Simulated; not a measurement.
# AgTe4SnCs2, r2SCAN: a self-consistent calculation at fixed positions

Program: an electronic-structure code (development build), plane waves with its own PAW datasets. The cell is a known structure type with other elements put in, at an estimated volume. It was generated, and needn't be a real material.

## Input

Lengths are in Å, energies in eV and positions fractional. Keys for the starting density, mixing and convergence are left out.

```yaml
crystal:
  lattice:
    - [-4.376068, 4.376068, 3.670686]
    - [4.376068, -4.376068, 3.670686]
    - [4.376068, 4.376068, -3.670686]
  atoms:
    - { symbol: Ag, position: [0.0, 0.0, 0.0] }
    - { symbol: Te, position: [0.4297, 0.4297, 0.3422] }
    - { symbol: Te, position: [0.5703, 0.9125, 0.0] }
    - { symbol: Te, position: [0.0875, 0.0875, 0.6578] }
    - { symbol: Te, position: [0.9125, 0.5703, 0.0] }
    - { symbol: Sn, position: [0.5, 0.5, 0.0] }
    - { symbol: Cs, position: [0.0, 0.5, 0.5] }
    - { symbol: Cs, position: [0.5, 0.0, 0.5] }
kpoints:
  mp_grid: { grid: [3, 3, 3], shift: [0.5, 0.5, 0.5] }
magnetization:
  spin_polarized: false
scf:
  occupations: { method: fermi_dirac, width: 0.0936 }
  lower_state_search: "off"
hamiltonian:
  pseudopotentials: { kind: paw }
  xc: r2scan
basis:
  ecutwfc: 500
```

## Result

- Free energy: -52998.4214 eV per cell, -6624.8027 eV per atom (its zero depends on the PAW datasets)
- Energy extrapolated to zero smearing: -52998.3275 eV per cell
- Valence electrons: 115
- k-points at the start of the run: 6
- Spin: not polarised

Electrons near each atom are the smooth valence density's integral over a sphere (radii in Å: Ag 1.40, Te 1.40, Sn 1.40, Cs 1.40). The spheres may overlap, only waves up to 11 Å⁻¹ are summed, and the values aren't ionic charges.

| Atom | Electrons |
|---|---|
| Ag 1 | 17.99 |
| Te 2 | 14.13 |
| Te 3 | 14.13 |
| Te 4 | 14.13 |
| Te 5 | 14.13 |
| Sn 6 | 12.23 |
| Cs 7 | 6.72 |
| Cs 8 | 6.72 |

Long-wave Fourier components of the smooth valence density, as its integral over the cell times exp(-iG·r), in electrons:

| h k l | d, Å | Re | Im |
|---|---|---|---|
| 0 0 1 | 6.189 | 28.2 | 0.00 |
| 1 -1 0 | 6.189 | 28.2 | 0.00 |
| 0 1 0 | 5.625 | 3.81 | 0.00 |
| 0 1 -1 | 5.625 | 3.81 | 0.00 |
| 1 0 0 | 5.625 | 3.81 | 0.00 |
| 1 0 -1 | 5.625 | 3.81 | 0.00 |
| 1 -1 1 | 4.376 | 9.48 | 0.00 |
| 1 -1 -1 | 4.376 | 9.48 | 0.00 |
| 1 1 -1 | 3.671 | -11.8 | 0.00 |
| 0 1 1 | 3.454 | 5.40 | 31.0 |
| 0 1 -2 | 3.454 | 5.40 | 31.0 |
| 1 0 1 | 3.454 | 5.40 | 31.0 |
| 1 0 -2 | 3.454 | 5.40 | 31.0 |
| 1 -2 0 | 3.454 | 5.40 | 31.0 |

This state isn't known to be the ground state.
